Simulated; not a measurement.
# LaBOs2Co2, PBE: a self-consistent calculation at fixed positions

Program: an electronic-structure code (development build), plane waves with its own PAW datasets. The cell is a known structure type with other elements put in, at an estimated volume. It was generated, and needn't be a real material.

## Input

Lengths are in Å, energies in eV and positions fractional. Keys for the starting density, mixing and convergence are left out.

```yaml
crystal:
  lattice:
    - [4.165684, 0.0, 0.0]
    - [0.0, 4.165684, 0.0]
    - [0.0, 0.0, 5.601042]
  atoms:
    - { symbol: La, position: [0.0, 0.0, 0.5] }
    - { symbol: B, position: [0.0, 0.0, 0.0] }
    - { symbol: Os, position: [0.5, 0.5, 0.2537] }
    - { symbol: Os, position: [0.5, 0.5, 0.7463] }
    - { symbol: Co, position: [0.0, 0.5, 0.0] }
    - { symbol: Co, position: [0.5, 0.0, 0.0] }
kpoints:
  mp_grid: { grid: [4, 4, 3], shift: [0.5, 0.5, 0.0] }
magnetization:
  spin_polarized: false
scf:
  occupations: { method: fermi_dirac }
  lower_state_search: "off"
hamiltonian:
  pseudopotentials: { kind: paw }
  xc: pbe
basis:
  ecutwfc: 420
```

## Result

- Free energy: -39424.9177 eV per cell, -6570.8196 eV per atom (its zero depends on the PAW datasets)
- Energy extrapolated to zero smearing: -39424.7301 eV per cell
- Valence electrons: 80
- k-points at the start of the run: 6
- Spin: not polarised

Electrons near each atom are the smooth valence density's integral over a sphere (radii in Å: La 1.40, B 1.15, Os 1.40, Co 1.39). The spheres may overlap, only waves up to 11 Å⁻¹ are summed, and the values aren't ionic charges.

| Atom | Electrons |
|---|---|
| La 1 | 8.24 |
| B 2 | 2.74 |
| Os 3 | 14.81 |
| Os 4 | 14.81 |
| Co 5 | 17.10 |
| Co 6 | 17.10 |

Long-wave Fourier components of the smooth valence density, as its integral over the cell times exp(-iG·r), in electrons:

| h k l | d, Å | Re | Im |
|---|---|---|---|
| 0 0 1 | 5.601 | 24.7 | 0.00 |
| 0 1 0 | 4.166 | -15.3 | 0.00 |
| 1 0 0 | 4.166 | -15.3 | 0.00 |
| 0 1 1 | 3.343 | -2.67 | 0.00 |
| 0 1 -1 | 3.343 | -2.67 | 0.00 |
| 1 0 1 | 3.343 | -2.67 | 0.00 |
| 1 0 -1 | 3.343 | -2.67 | 0.00 |
| 1 1 0 | 2.946 | -2.07 | 0.00 |
| 1 -1 0 | 2.946 | -2.07 | 0.00 |
| 0 0 2 | 2.800 | 12.1 | 0.00 |
| 1 1 1 | 2.607 | -25.6 | 0.00 |
| 1 1 -1 | 2.607 | -25.6 | 0.00 |
| 1 -1 1 | 2.607 | -25.6 | 0.00 |
| 1 -1 -1 | 2.607 | -25.6 | 0.00 |

This state isn't known to be the ground state.
